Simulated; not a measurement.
# In4S8Zn2, r2SCAN: a self-consistent calculation at fixed positions

Program: an electronic-structure code (development build), plane waves with its own PAW datasets. The cell is strained, with displaced atoms. It was generated, and needn't be a real material.

## Input

Lengths are in Å, energies in eV and positions fractional. Keys for the starting density, mixing and convergence are left out.

```yaml
crystal:
  lattice:
    - [3.943019, 0.071998, 0.06316]
    - [-1.909157, 3.205977, 0.025206]
    - [0.40488, 0.420333, 25.12675]
  atoms:
    - { symbol: In, position: [0.981901, 0.014726, 0.251194] }
    - { symbol: In, position: [0.973576, 0.988743, 0.745321] }
    - { symbol: S, position: [0.311076, 0.705692, 0.19997] }
    - { symbol: S, position: [0.674307, 0.327789, 0.80148] }
    - { symbol: Zn, position: [0.296563, 0.643353, 0.596476] }
    - { symbol: Zn, position: [0.673715, 0.353833, 0.407182] }
    - { symbol: S, position: [0.348569, 0.669036, 0.935362] }
    - { symbol: S, position: [0.670567, 0.353582, 0.063048] }
    - { symbol: In, position: [0.307283, 0.649957, 0.09303] }
    - { symbol: In, position: [0.69688, 0.3582, 0.909646] }
    - { symbol: S, position: [0.316601, 0.652461, 0.690686] }
    - { symbol: S, position: [0.667917, 0.306085, 0.306601] }
    - { symbol: S, position: [0.340821, 0.67046, 0.436865] }
    - { symbol: S, position: [0.656723, 0.36742, 0.559612] }
kpoints:
  mp_grid: { grid: [5, 6, 1], shift: [0.5, 0.0, 0.5] }
magnetization:
  spin_polarized: false
scf:
  occupations: { method: methfessel_paxton, width: 0.2259 }
  lower_state_search: "off"
hamiltonian:
  pseudopotentials: { kind: paw }
  xc: r2scan
basis:
  ecutwfc: 500
```

## Result

- Free energy: -36352.5893 eV per cell, -2596.6135 eV per atom (its zero depends on the PAW datasets)
- Energy extrapolated to zero smearing: -36352.5892 eV per cell
- Valence electrons: 124
- k-points at the start of the run: 16
- Spin: not polarised

Electrons near each atom are the smooth valence density's integral over a sphere (radii in Å: In 1.40, S 1.32, Zn 1.40). The spheres may overlap, only waves up to 11 Å⁻¹ are summed, and the values aren't ionic charges.

| Atom | Electrons |
|---|---|
| In 1 | 11.49 |
| In 2 | 11.43 |
| S 3 | 5.41 |
| S 4 | 5.37 |
| Zn 5 | 11.27 |
| Zn 6 | 11.31 |
| S 7 | 5.65 |
| S 8 | 5.59 |
| In 9 | 11.68 |
| In 10 | 11.74 |
| S 11 | 5.39 |
| S 12 | 5.37 |
| S 13 | 5.30 |
| S 14 | 5.24 |

Long-wave Fourier components of the smooth valence density, as the integral over the cell of the density times exp(-iG·r), in electrons:

| h k l | d, Å | Re | Im |
|---|---|---|---|
| 0 0 1 | 25.106 | 0.67 | -0.08 |
| 0 0 2 | 12.553 | -7.66 | -0.70 |
| 0 0 3 | 8.369 | 2.58 | 0.25 |
| 0 0 4 | 6.277 | -4.27 | 2.11 |
| 0 0 5 | 5.021 | -1.71 | -0.94 |
| 0 0 6 | 4.184 | -58.1 | 0.56 |
| 0 0 7 | 3.587 | -0.87 | 0.69 |
| 1 0 0 | 3.422 | -8.52 | 1.67 |
| 1 0 1 | 3.411 | 0.98 | 1.59 |
| 1 0 -1 | 3.371 | 0.46 | 0.01 |
| 1 0 2 | 3.340 | -50.2 | -3.58 |
| 1 -1 0 | 3.312 | -14.3 | 0.95 |
| 1 -1 1 | 3.288 | -1.55 | 1.20 |
| 1 -1 -1 | 3.280 | -0.10 | -0.39 |

This state isn't known to be the ground state.
